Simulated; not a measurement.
# Ge4Ca2P4, Hartree-Fock: a self-consistent calculation at fixed positions

Program: an electronic-structure code (development build), plane waves with its own PAW datasets. The cell is a known structure type with other elements put in, at an estimated volume. It was generated, and needn't be a real material.

## Input

Lengths are in Å, energies in eV and positions fractional. Keys for the starting density, mixing and convergence are left out.

```yaml
crystal:
  lattice:
    - [4.261489, 0.0, 0.0]
    - [0.0, 4.261489, 0.0]
    - [0.0, 0.0, 10.515913]
  atoms:
    - { symbol: Ge, position: [0.25, 0.25, 0.368] }
    - { symbol: Ge, position: [0.75, 0.75, 0.632] }
    - { symbol: Ca, position: [0.25, 0.25, 0.749] }
    - { symbol: Ca, position: [0.75, 0.75, 0.251] }
    - { symbol: P, position: [0.25, 0.25, 0.108] }
    - { symbol: P, position: [0.75, 0.75, 0.892] }
    - { symbol: Ge, position: [0.75, 0.25, 0.0] }
    - { symbol: Ge, position: [0.25, 0.75, 0.0] }
    - { symbol: P, position: [0.75, 0.25, 0.5] }
    - { symbol: P, position: [0.25, 0.75, 0.5] }
kpoints:
  mp_grid: { grid: [3, 3, 1], shift: [0, 0, 0] }
magnetization:
  spin_polarized: false
scf:
  occupations: { method: cold, width: 0.0753 }
hamiltonian:
  pseudopotentials: { kind: paw }
  xc: hf
basis:
  ecutwfc: 420
```

## Result

The hybrid ran on the mesh above. Its free energy and density were then corrected to a 4×4×2 mesh, by adding the change that a PBE run showed between the two meshes.

- Free energy: -23583.5983 eV per cell, -2358.3598 eV per atom (its zero depends on the PAW datasets)
- Valence electrons: 96
- k-points at the start of the run: 3
- Spin: not polarised

Electrons near each atom are the smooth valence density's integral over a sphere (radii in Å: Ge 1.40, Ca 1.40, P 1.39). The spheres may overlap, only waves up to 11 Å⁻¹ are summed, and the values aren't ionic charges.

| Atom | Electrons |
|---|---|
| Ge 1 | 12.99 |
| Ge 2 | 12.99 |
| Ca 3 | 8.25 |
| Ca 4 | 8.25 |
| P 5 | 4.84 |
| P 6 | 4.84 |
| Ge 7 | 13.17 |
| Ge 8 | 13.17 |
| P 9 | 4.57 |
| P 10 | 4.57 |

Long-wave Fourier components of the smooth valence density, as its integral over the cell times exp(-iG·r), in electrons:

| h k l | d, Å | Re | Im |
|---|---|---|---|
| 0 0 1 | 10.516 | 6.54 | 0.00 |
| 0 0 2 | 5.258 | 15.3 | 0.00 |
| 0 1 1 | 3.950 | -6.56 | 0.00 |
| 0 1 -1 | 3.950 | 6.56 | 0.00 |
| 1 0 1 | 3.950 | -6.56 | 0.00 |
| 1 0 -1 | 3.950 | 6.56 | 0.00 |
| 0 0 3 | 3.505 | 31.0 | 0.00 |
| 0 1 2 | 3.311 | 15.9 | 0.00 |
| 0 1 -2 | 3.311 | -15.9 | 0.00 |
| 1 0 2 | 3.311 | 15.9 | 0.00 |
| 1 0 -2 | 3.311 | -15.9 | 0.00 |
| 1 1 0 | 3.013 | -11.0 | 0.00 |
| 1 -1 0 | 3.013 | 11.0 | 0.00 |
| 1 1 1 | 2.897 | 25.9 | 0.00 |

This state isn't known to be the ground state.
